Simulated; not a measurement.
# Ge2Lu2Ag2, PBE: a self-consistent calculation at fixed positions

Program: an electronic-structure code (development build), plane waves with its own PAW datasets. The cell is a known structure type with other elements put in, then strained and with its atoms displaced. It was generated, and needn't be a real material.

## Input

Lengths are in Å, energies in eV and positions fractional. Keys for the starting density, mixing and convergence are left out.

```yaml
crystal:
  lattice:
    - [4.499855, -0.139255, 0.082659]
    - [-2.370526, 3.830738, -0.070397]
    - [0.128974, -0.05237, 6.914032]
  atoms:
    - { symbol: Ge, position: [0.341648, 0.677182, 0.27792] }
    - { symbol: Ge, position: [0.672898, 0.358491, 0.779965] }
    - { symbol: Lu, position: [0.976391, 0.001785, 0.002925] }
    - { symbol: Lu, position: [0.978766, 0.998888, 0.520277] }
    - { symbol: Ag, position: [0.333234, 0.670619, 0.698692] }
    - { symbol: Ag, position: [0.707321, 0.379366, 0.189534] }
kpoints:
  mp_grid: { grid: [5, 5, 3], shift: [0.5, 0.5, 0.0] }
magnetization:
  spin_polarized: false
scf:
  occupations: { method: fermi_dirac }
  lower_state_search: "off"
hamiltonian:
  pseudopotentials: { kind: paw }
  xc: pbe
basis:
  ecutwfc: 420
```

## Result

- Free energy: -53238.4632 eV per cell, -8873.0772 eV per atom (its zero depends on the PAW datasets)
- Energy extrapolated to zero smearing: -53238.4431 eV per cell
- Valence electrons: 116
- k-points at the start of the run: 38
- Spin: not polarised

Electrons near each atom are the smooth valence density's integral over a sphere (radii in Å: Ge 1.40, Lu 1.40, Ag 1.40). The spheres may overlap, only waves up to 11 Å⁻¹ are summed, and the values aren't ionic charges.

| Atom | Electrons |
|---|---|
| Ge 1 | 13.10 |
| Ge 2 | 13.16 |
| Lu 3 | 22.94 |
| Lu 4 | 22.95 |
| Ag 5 | 18.35 |
| Ag 6 | 18.33 |

Long-wave Fourier components of the smooth valence density, as the integral over the cell of the density times exp(-iG·r), in electrons:

| h k l | d, Å | Re | Im |
|---|---|---|---|
| 0 0 1 | 6.910 | 1.29 | 2.79 |
| 1 -1 0 | 3.965 | 14.1 | 4.51 |
| 0 1 0 | 3.755 | 9.35 | 4.02 |
| 1 0 0 | 3.752 | 16.0 | 7.36 |
| 1 -1 1 | 3.499 | -4.38 | -8.69 |
| 0 0 2 | 3.455 | -4.22 | -15.8 |
| 1 -1 -1 | 3.382 | 4.45 | -13.3 |
| 1 0 1 | 3.331 | 6.60 | 11.8 |
| 0 1 -1 | 3.318 | 1.12 | -13.7 |
| 0 1 1 | 3.281 | -4.82 | -7.52 |
| 1 0 -1 | 3.265 | -4.46 | 12.2 |
| 1 -1 2 | 2.657 | 47.1 | 4.24 |
| 1 0 2 | 2.572 | 46.9 | 1.61 |
| 0 1 -2 | 2.560 | 48.8 | -4.22 |

This state isn't known to be the ground state.
